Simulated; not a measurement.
# Ag2F2Ba2, PBE: a self-consistent calculation at fixed positions

Program: an electronic-structure code (development build), plane waves with its own PAW datasets. The cell is a known structure type with other elements put in, then strained and with its atoms displaced. It was generated, and needn't be a real material.

## Input

Lengths are in Å, energies in eV and positions fractional. Keys for the starting density, mixing and convergence are left out.

```yaml
crystal:
  lattice:
    - [2.304115, 3.959334, -0.001712]
    - [-2.279041, 3.944858, -0.006758]
    - [0.009573, -0.009277, 8.68767]
  atoms:
    - { symbol: Ag, position: [0.98682, 0.072126, 0.996819] }
    - { symbol: Ag, position: [0.992855, 0.042158, 0.513502] }
    - { symbol: F, position: [0.403655, 0.323064, 0.7579] }
    - { symbol: F, position: [0.689381, 0.606876, 0.224467] }
    - { symbol: Ba, position: [0.300717, 0.265026, 0.282147] }
    - { symbol: Ba, position: [0.656421, 0.667489, 0.779968] }
kpoints:
  mp_grid: { grid: [5, 5, 2], shift: [0.0, 0.0, 0.5] }
magnetization:
  spin_polarized: false
scf:
  occupations: { method: fermi_dirac }
  lower_state_search: "off"
hamiltonian:
  pseudopotentials: { kind: paw }
  xc: pbe
basis:
  ecutwfc: 420
```

## Result

- Free energy: -28701.1166 eV per cell, -4783.5194 eV per atom (its zero depends on the PAW datasets)
- Energy extrapolated to zero smearing: -28701.1164 eV per cell
- Valence electrons: 72
- k-points at the start of the run: 25
- Spin: not polarised

Electrons near each atom are the smooth valence density's integral over a sphere (radii in Å: Ag 1.40, F 0.96, Ba 1.40). The spheres may overlap, only waves up to 11 Å⁻¹ are summed, and the values aren't ionic charges.

| Atom | Electrons |
|---|---|
| Ag 1 | 18.06 |
| Ag 2 | 18.06 |
| F 3 | 6.68 |
| F 4 | 6.67 |
| Ba 5 | 7.38 |
| Ba 6 | 7.40 |

Long-wave Fourier components of the smooth valence density, as its integral over the cell times exp(-iG·r), in electrons:

| h k l | d, Å | Re | Im |
|---|---|---|---|
| 0 0 1 | 8.688 | 1.42 | 2.01 |
| 0 0 2 | 4.344 | 7.98 | 1.00 |
| 1 0 0 | 3.976 | 17.9 | 3.49 |
| 0 1 0 | 3.954 | 17.2 | -12.7 |
| 1 1 0 | 3.952 | 18.8 | -11.0 |
| 1 0 1 | 3.616 | 0.09 | 0.50 |
| 1 0 -1 | 3.614 | -1.61 | 5.18 |
| 0 1 -1 | 3.603 | -3.25 | -2.10 |
| 1 1 -1 | 3.600 | 5.04 | -8.16 |
| 0 1 1 | 3.595 | -0.92 | 1.08 |
| 1 1 1 | 3.594 | -5.92 | 0.54 |
| 1 0 2 | 2.934 | 35.9 | -2.33 |
| 1 0 -2 | 2.932 | 31.6 | 2.54 |
| 0 1 -2 | 2.928 | 29.8 | -5.49 |

This state isn't known to be the ground state.
